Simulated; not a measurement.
# O6V2Cu2, r2SCAN: a self-consistent calculation at fixed positions

Program: an electronic-structure code (development build), plane waves with its own PAW datasets. The cell is a slab in vacuum. It was generated, and needn't be a real material.

## Input

Lengths are in Å, energies in eV and positions fractional. Keys for the starting density, mixing and convergence are left out.

```yaml
crystal:
  lattice:
    - [4.74504, 0.0, 0.0]
    - [2.158258, -4.61374, 0.0]
    - [0.0, 0.0, 23.87368153]
  atoms:
    - { symbol: O, position: [0.026493, 0.2821, 0.35604061] }
    - { symbol: O, position: [0.420881, 0.543098, 0.52936185] }
    - { symbol: V, position: [0.909999, 0.979845, 0.35696434], spin: 2.0 }
    - { symbol: V, position: [0.313905, 0.232834, 0.52563741], spin: 2.0 }
    - { symbol: O, position: [0.686835, 0.80181, 0.37175643] }
    - { symbol: O, position: [0.04817, 0.08097, 0.53993488] }
    - { symbol: O, position: [0.568734, 0.993823, 0.47761451] }
    - { symbol: O, position: [0.939995, 0.261641, 0.6439594] }
    - { symbol: Cu, position: [0.604574, 0.596643, 0.43964708], spin: 1.0 }
    - { symbol: Cu, position: [0.993657, 0.859374, 0.60710569], spin: -1.0 }
kpoints:
  mp_grid: { grid: [4, 4, 1], shift: [0.0, 0.0, 0.0] }
magnetization:
  spin_polarized: true
scf:
  occupations: { method: gaussian, width: 0.0279 }
hamiltonian:
  pseudopotentials: { kind: paw }
  xc: r2scan
efield:
  axis: 3
  dipole_correction: true
  amplitude: -0.11
basis:
  ecutwfc: 500
```

## Result

- Free energy: -22495.2203 eV per cell, -2249.5220 eV per atom (its zero depends on the PAW datasets)
- Energy extrapolated to zero smearing: -22495.2181 eV per cell
- Valence electrons: 100
- k-points at the start of the run: 10
- Spin: collinear
- Total spin moment of the cell: about 0.0 μB

Electrons near each atom are the smooth valence density's integral over a sphere (radii in Å: O 0.95, V 1.40, Cu 1.40). The spheres may overlap, only waves up to 11 Å⁻¹ are summed, and the values aren't ionic charges. The spin moments are the program's own, from other spheres that don't overlap.

| Atom | Electrons | Spin moment, μB |
|---|---|---|
| O 1 | 5.51 | -0.30 |
| O 2 | 5.52 | -0.11 |
| V 3 | 12.72 | 1.19 |
| V 4 | 13.18 | 0.31 |
| O 5 | 5.67 | -0.20 |
| O 6 | 5.60 | -0.17 |
| O 7 | 5.60 | -0.10 |
| O 8 | 5.25 | -1.08 |
| Cu 9 | 18.03 | -0.21 |
| Cu 10 | 18.00 | -0.23 |

Long-wave Fourier components of the smooth valence density, as its integral over the cell times exp(-iG·r), in electrons:

| h k l | d, Å | Re | Im |
|---|---|---|---|
| 0 0 1 | 23.874 | -82.2 | -5.74 |
| 0 0 2 | 11.937 | 40.0 | 5.50 |
| 0 0 3 | 7.958 | 0.89 | 0.94 |
| 0 0 4 | 5.968 | -19.6 | -7.71 |
| 0 0 5 | 4.775 | 13.1 | 8.38 |
| 0 1 0 | 4.614 | 13.3 | 6.77 |
| 0 1 1 | 4.530 | -5.86 | -2.97 |
| 0 1 -1 | 4.530 | -10.2 | -8.26 |
| 0 1 2 | 4.303 | -8.04 | -6.29 |
| 0 1 -2 | 4.303 | 0.33 | 9.50 |
| 1 0 0 | 4.298 | 11.5 | 11.0 |
| 1 0 1 | 4.230 | 8.89 | 3.61 |
| 1 0 -1 | 4.230 | -13.8 | -16.3 |
| 1 1 0 | 4.139 | 11.1 | -4.58 |

This state isn't known to be the ground state.
